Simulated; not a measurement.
# Sn4Ni2Y2, PBE: a self-consistent calculation at fixed positions

Program: an electronic-structure code (development build), plane waves with its own PAW datasets. The cell is a known structure type with other elements put in, then strained and with its atoms displaced. It was generated, and needn't be a real material.

## Input

Lengths are in Å, energies in eV and positions fractional. Keys for the starting density, mixing and convergence are left out.

```yaml
crystal:
  lattice:
    - [4.496185, -0.048426, 0.014265]
    - [2.306999, -5.430984, 0.007955]
    - [-0.022859, 0.001084, -6.999627]
  atoms:
    - { symbol: Sn, position: [0.441701, 0.262743, 0.961] }
    - { symbol: Sn, position: [0.619999, 0.679051, 0.440333] }
    - { symbol: Sn, position: [0.627154, 0.722744, 0.064758] }
    - { symbol: Sn, position: [0.319998, 0.308623, 0.584946] }
    - { symbol: Ni, position: [0.776999, 0.402682, 0.747032] }
    - { symbol: Ni, position: [0.18467, 0.639976, 0.285365] }
    - { symbol: "Y", position: [0.046239, 0.862344, 0.761555] }
    - { symbol: "Y", position: [0.872298, 0.168172, 0.243149] }
kpoints:
  mp_grid: { grid: [5, 4, 3], shift: [0.5, 0.0, 0.5] }
magnetization:
  spin_polarized: false
scf:
  occupations: { method: fermi_dirac }
  lower_state_search: "off"
hamiltonian:
  pseudopotentials: { kind: paw }
  xc: pbe
basis:
  ecutwfc: 420
```

## Result

- Free energy: -43475.4577 eV per cell, -5434.4322 eV per atom (its zero depends on the PAW datasets)
- Energy extrapolated to zero smearing: -43475.3741 eV per cell
- Valence electrons: 114
- k-points at the start of the run: 31
- Spin: not polarised

Electrons near each atom are the smooth valence density's integral over a sphere (radii in Å: Sn 1.40, Ni 1.38, Y 1.40). The spheres may overlap, only waves up to 11 Å⁻¹ are summed, and the values aren't ionic charges.

| Atom | Electrons |
|---|---|
| Sn 1 | 12.53 |
| Sn 2 | 12.54 |
| Sn 3 | 12.41 |
| Sn 4 | 12.45 |
| Ni 5 | 17.75 |
| Ni 6 | 17.74 |
| Y 7 | 8.85 |
| Y 8 | 8.96 |

Long-wave Fourier components of the smooth valence density, as its integral over the cell times exp(-iG·r), in electrons:

| h k l | d, Å | Re | Im |
|---|---|---|---|
| 0 0 1 | 7.000 | -1.80 | 0.25 |
| 0 1 0 | 5.406 | -26.3 | 1.80 |
| 0 1 -1 | 4.279 | -15.9 | -1.70 |
| 0 1 1 | 4.278 | 31.7 | -5.10 |
| 1 1 0 | 4.183 | 7.42 | 1.11 |
| 1 0 0 | 4.119 | -8.03 | 5.56 |
| 1 1 -1 | 3.600 | -9.65 | 3.59 |
| 1 1 1 | 3.581 | 9.03 | 0.00 |
| 1 0 -1 | 3.559 | 5.97 | 7.72 |
| 1 0 1 | 3.541 | -16.7 | 6.33 |
| 0 0 2 | 3.500 | -14.2 | 1.91 |
| 0 1 -2 | 2.938 | 15.5 | 1.17 |
| 0 1 2 | 2.938 | -0.01 | -3.15 |
| 1 2 0 | 2.842 | 6.94 | 6.00 |

This state isn't known to be the ground state.
